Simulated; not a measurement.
# HgSnCu2S4, a composed functional: a self-consistent calculation at fixed positions

Program: an electronic-structure code (development build), plane waves with its own PAW datasets. The cell is a slab in vacuum. It was generated, and needn't be a real material.

## Input

Lengths are in Å, energies in eV and positions fractional. Keys for the starting density, mixing and convergence are left out.

```yaml
crystal:
  lattice:
    - [6.951322, 0.0, 0.0]
    - [2.253065, -5.212937, 0.0]
    - [0.0, 0.0, 12.245065]
  atoms:
    - { symbol: Hg, position: [0.086309, 0.973595, 0.081059] }
    - { symbol: Sn, position: [0.249983, 0.366986, 0.283212] }
    - { symbol: Cu, position: [0.681976, 0.653452, 0.180168] }
    - { symbol: Cu, position: [0.846313, 0.061231, 0.3996] }
    - { symbol: S, position: [0.600952, 0.426944, 0.325186] }
    - { symbol: S, position: [0.947991, 0.742642, 0.242759] }
    - { symbol: S, position: [0.408539, 0.030601, 0.126483] }
    - { symbol: S, position: [0.736267, 0.397192, 0.026904] }
kpoints:
  mp_grid: { grid: [3, 4, 1], shift: [0.0, 0.0, 0.0] }
magnetization:
  spin_polarized: false
scf:
  occupations: { method: fermi_dirac }
  lower_state_search: "off"
hamiltonian:
  pseudopotentials: { kind: paw }
  xc: { exchange: r2scan, correlation: pbesol }
basis:
  ecutwfc: 500
```

## Result

- Free energy: -36793.3701 eV per cell, -4599.1713 eV per atom (its zero depends on the PAW datasets)
- Energy extrapolated to zero smearing: -36793.2639 eV per cell
- Valence electrons: 96
- k-points at the start of the run: 7
- Spin: not polarised

Electrons near each atom are the smooth valence density's integral over a sphere (radii in Å: Hg 1.40, Sn 1.40, Cu 1.40, S 1.32). The spheres may overlap, only waves up to 11 Å⁻¹ are summed, and the values aren't ionic charges.

| Atom | Electrons |
|---|---|
| Hg 1 | 18.45 |
| Sn 2 | 12.09 |
| Cu 3 | 18.62 |
| Cu 4 | 18.12 |
| S 5 | 5.26 |
| S 6 | 5.40 |
| S 7 | 5.27 |
| S 8 | 5.08 |

Long-wave Fourier components of the smooth valence density, as its integral over the cell times exp(-iG·r), in electrons:

| h k l | d, Å | Re | Im |
|---|---|---|---|
| 0 0 1 | 12.245 | 14.4 | -66.2 |
| 1 0 0 | 6.381 | 13.7 | 16.6 |
| 0 0 2 | 6.122 | -10.8 | -9.80 |
| 1 0 1 | 5.659 | 10.8 | -12.9 |
| 1 0 -1 | 5.659 | -9.56 | -3.74 |
| 0 1 0 | 5.213 | 11.5 | 0.79 |
| 1 1 0 | 5.164 | 14.5 | -5.80 |
| 0 1 1 | 4.796 | 4.07 | 12.7 |
| 0 1 -1 | 4.796 | -3.56 | 12.9 |
| 1 1 1 | 4.758 | -4.01 | -24.0 |
| 1 1 -1 | 4.758 | -0.29 | -24.1 |
| 1 0 2 | 4.418 | 5.07 | 4.13 |
| 1 0 -2 | 4.418 | 18.8 | -2.24 |
| 0 0 3 | 4.082 | 0.03 | -18.6 |

This state isn't known to be the ground state.
